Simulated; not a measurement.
# Co2Sb2, PBE: a self-consistent calculation at fixed positions

Program: an electronic-structure code (development build), plane waves with its own PAW datasets. The cell is a known structure type with other elements put in, at an estimated volume. It was generated, and needn't be a real material.

## Input

Lengths are in Å, energies in eV and positions fractional. Keys for the starting density, mixing and convergence are left out.

```yaml
crystal:
  lattice:
    - [2.78104236, 2.78104236, 0.0]
    - [-2.78104236, 2.78104236, 0.0]
    - [0.0, 0.0, 5.56208473]
  symmetry: { detect: false, time_reversal: true }
  atoms:
    - { symbol: Co, position: [0.0, 0.0, 0.0], spin: 4.0 }
    - { symbol: Co, position: [0.5, 0.5, 0.5], spin: 4.0 }
    - { symbol: Sb, position: [0.0, 0.0, 0.5] }
    - { symbol: Sb, position: [0.5, 0.5, 0.0] }
kpoints:
  mp_grid: { grid: [5, 5, 3], shift: [0.0, 0.0, 0.0] }
magnetization:
  spin_polarized: true
scf:
  occupations: { method: fermi_dirac }
hamiltonian:
  pseudopotentials: { kind: paw }
  xc: pbe
basis:
  ecutwfc: 420
```

## Result

- Free energy: -23219.5603 eV per cell, -5804.8901 eV per atom (its zero depends on the PAW datasets)
- Energy extrapolated to zero smearing: -23219.4506 eV per cell
- Valence electrons: 64
- k-points at the start of the run: 38
- Spin: collinear
- Total spin moment of the cell: about 0.0 μB

Electrons near each atom are the smooth valence density's integral over a sphere (radii in Å: Co 1.39, Sb 1.40). The spheres may overlap, only waves up to 11 Å⁻¹ are summed, and the values aren't ionic charges. The spin moments are the program's own, from other spheres that don't overlap.

| Atom | Electrons | Spin moment, μB |
|---|---|---|
| Co 1 | 16.27 | 1.29 |
| Co 2 | 16.27 | -1.29 |
| Sb 3 | 13.00 | 0.00 |
| Sb 4 | 13.00 | 0.00 |

Long-wave Fourier components of the smooth valence density, as the integral over the cell of the density times exp(-iG·r), in electrons:

| h k l | d, Å | Re | Im |
|---|---|---|---|
| 0 1 1 | 3.211 | 7.35 | 0.00 |
| 0 1 -1 | 3.211 | 7.35 | 0.00 |
| 1 0 1 | 3.211 | 7.35 | 0.00 |
| 1 0 -1 | 3.211 | 7.35 | 0.00 |
| 0 0 2 | 2.781 | 40.6 | 0.00 |
| 1 1 0 | 2.781 | 40.6 | 0.00 |
| 1 -1 0 | 2.781 | 40.6 | 0.00 |
| 1 1 2 | 1.966 | 30.4 | 0.00 |
| 1 1 -2 | 1.966 | 30.4 | 0.00 |
| 1 -1 2 | 1.966 | 30.4 | 0.00 |
| 1 -1 -2 | 1.966 | 30.4 | 0.00 |
| 0 2 0 | 1.966 | 30.4 | 0.00 |
| 2 0 0 | 1.966 | 30.4 | 0.00 |
| 0 1 3 | 1.677 | 6.91 | 0.00 |

This state isn't known to be the ground state.
